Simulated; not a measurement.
# Ga4Cl8H4, PBE: a self-consistent calculation at fixed positions

Program: an electronic-structure code (development build), plane waves with its own PAW datasets. The cell is strained, with displaced atoms. It was generated, and needn't be a real material.

## Input

Lengths are in Å, energies in eV and positions fractional. Keys for the starting density, mixing and convergence are left out.

```yaml
crystal:
  lattice:
    - [6.202627, 0.135506, 0.124315]
    - [2.970974, -6.120008, 0.014044]
    - [0.409377, -0.066406, -10.102559]
  atoms:
    - { symbol: Ga, position: [0.363517, 0.732692, 0.410615] }
    - { symbol: Ga, position: [0.928919, 0.729553, 0.078589] }
    - { symbol: Ga, position: [0.647861, 0.257853, 0.576734] }
    - { symbol: Ga, position: [0.073205, 0.249481, 0.934613] }
    - { symbol: Cl, position: [0.960523, 0.798754, 0.408775] }
    - { symbol: Cl, position: [0.238478, 0.779469, 0.085913] }
    - { symbol: Cl, position: [0.031844, 0.203442, 0.583346] }
    - { symbol: Cl, position: [0.724435, 0.226494, 0.928987] }
    - { symbol: Cl, position: [0.444261, 0.653371, 0.638843] }
    - { symbol: Cl, position: [0.956409, 0.616982, 0.852459] }
    - { symbol: Cl, position: [0.56854, 0.379432, 0.363532] }
    - { symbol: Cl, position: [0.0517, 0.370955, 0.145199] }
    - { symbol: H, position: [0.393507, 0.887592, 0.371078] }
    - { symbol: H, position: [0.696935, 0.878169, 0.136085] }
    - { symbol: H, position: [0.562282, 0.126041, 0.641992] }
    - { symbol: H, position: [0.311397, 0.119385, 0.857597] }
kpoints:
  mp_grid: { grid: [3, 3, 2], shift: [0.0, 0.0, 0.5] }
magnetization:
  spin_polarized: false
scf:
  occupations: { method: fermi_dirac }
  lower_state_search: "off"
hamiltonian:
  pseudopotentials: { kind: paw }
  xc: pbe
basis:
  ecutwfc: 420
```

## Result

- Free energy: -23840.9797 eV per cell, -1490.0612 eV per atom (its zero depends on the PAW datasets)
- Energy extrapolated to zero smearing: -23840.9797 eV per cell
- Valence electrons: 112
- k-points at the start of the run: 9
- Spin: not polarised

Electrons near each atom are the smooth valence density's integral over a sphere (radii in Å: Ga 1.40, Cl 1.28, H 0.66). The spheres may overlap, only waves up to 11 Å⁻¹ are summed, and the values aren't ionic charges.

| Atom | Electrons |
|---|---|
| Ga 1 | 12.49 |
| Ga 2 | 12.43 |
| Ga 3 | 12.29 |
| Ga 4 | 12.17 |
| Cl 5 | 6.19 |
| Cl 6 | 6.30 |
| Cl 7 | 6.20 |
| Cl 8 | 6.21 |
| Cl 9 | 6.19 |
| Cl 10 | 6.21 |
| Cl 11 | 6.26 |
| Cl 12 | 6.26 |
| H 13 | 0.93 |
| H 14 | 0.69 |
| H 15 | 0.76 |
| H 16 | 0.64 |

Long-wave Fourier components of the smooth valence density, as its integral over the cell times exp(-iG·r), in electrons:

| h k l | d, Å | Re | Im |
|---|---|---|---|
| 0 0 1 | 10.108 | 0.54 | -2.31 |
| 0 1 0 | 6.183 | -11.3 | 0.34 |
| 1 0 0 | 5.640 | 15.3 | 0.56 |
| 1 1 0 | 5.447 | 17.3 | -1.23 |
| 0 1 1 | 5.309 | 19.7 | 0.25 |
| 0 1 -1 | 5.241 | -21.8 | -1.89 |
| 0 0 2 | 5.054 | 30.5 | -0.57 |
| 1 0 1 | 4.951 | 26.2 | -2.26 |
| 1 0 -1 | 4.899 | 39.9 | -0.22 |
| 1 1 1 | 4.846 | -23.2 | 0.12 |
| 1 1 -1 | 4.747 | -34.7 | 1.80 |
| 0 1 2 | 3.941 | 1.67 | -4.45 |
| 0 1 -2 | 3.886 | 4.06 | -3.55 |
| 1 0 2 | 3.787 | 15.2 | -0.99 |

This state isn't known to be the ground state.
